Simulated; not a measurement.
# TlCrF4, a composed functional: a self-consistent calculation at fixed positions

Program: an electronic-structure code (development build), plane waves with its own PAW datasets. The cell is a known structure type with other elements put in, at an estimated volume. It was generated, and needn't be a real material.

## Input

Lengths are in Å, energies in eV and positions fractional. Keys for the starting density, mixing and convergence are left out.

```yaml
crystal:
  lattice:
    - [3.66474971, 0.0, 0.0]
    - [0.0, 3.66474971, 0.0]
    - [0.0, 0.0, 6.44102971]
  atoms:
    - { symbol: Tl, position: [0.5, 0.5, 0.5] }
    - { symbol: Cr, position: [0.0, 0.0, 0.0], spin: 3.0 }
    - { symbol: F, position: [0.5, 0.0, 0.0] }
    - { symbol: F, position: [0.0, 0.5, 0.0] }
    - { symbol: F, position: [0.0, 0.0, 0.2737] }
    - { symbol: F, position: [0.0, 0.0, 0.7263] }
kpoints:
  mp_grid: { grid: [3, 3, 2], shift: [0, 0, 0] }
magnetization:
  spin_polarized: true
scf:
  occupations: { method: fermi_dirac }
hamiltonian:
  pseudopotentials: { kind: paw }
  xc: { preset: r2scan0, exx: 0.268 }
basis:
  ecutwfc: 500
```

## Result

The hybrid ran on the mesh above. Its free energy and density were then corrected to a 5×5×3 mesh, by adding the change that an r2SCAN run showed between the two meshes.

- Free energy: -18078.8144 eV per cell, -3013.1357 eV per atom (its zero depends on the PAW datasets)
- Valence electrons: 55
- k-points at the start of the run: 6
- Spin: collinear
- Total spin moment of the cell: about 3.0 μB

Electrons near each atom are the smooth valence density's integral over a sphere (radii in Å: Tl 1.40, Cr 1.40, F 0.96). The spheres may overlap, only waves up to 11 Å⁻¹ are summed, and the values aren't ionic charges. The spin moments are the program's own, from other spheres that don't overlap.

| Atom | Electrons | Spin moment, μB |
|---|---|---|
| Tl 1 | 11.08 | 0.00 |
| Cr 2 | 15.57 | 2.28 |
| F 3 | 6.89 | 0.04 |
| F 4 | 6.89 | 0.04 |
| F 5 | 6.83 | 0.03 |
| F 6 | 6.83 | 0.03 |

Long-wave Fourier components of the smooth valence density, as its integral over the cell times exp(-iG·r), in electrons:

| h k l | d, Å | Re | Im |
|---|---|---|---|
| 0 0 1 | 6.441 | 12.8 | 0.00 |
| 0 1 0 | 3.665 | 14.1 | 0.00 |
| 1 0 0 | 3.665 | 14.1 | 0.00 |
| 0 0 2 | 3.220 | 17.4 | 0.00 |
| 0 1 1 | 3.185 | 15.2 | 0.00 |
| 0 1 -1 | 3.185 | 15.2 | 0.00 |
| 1 0 1 | 3.185 | 15.2 | 0.00 |
| 1 0 -1 | 3.185 | 15.2 | 0.00 |
| 1 1 0 | 2.591 | 14.2 | 0.00 |
| 1 -1 0 | 2.591 | 14.2 | 0.00 |
| 0 1 2 | 2.419 | -6.73 | 0.00 |
| 0 1 -2 | 2.419 | -6.73 | 0.00 |
| 1 0 2 | 2.419 | -6.73 | 0.00 |
| 1 0 -2 | 2.419 | -6.73 | 0.00 |

This state isn't known to be the ground state. A hybrid can settle in a wrong state on a partly filled d or f shell, so these values are doubtful.
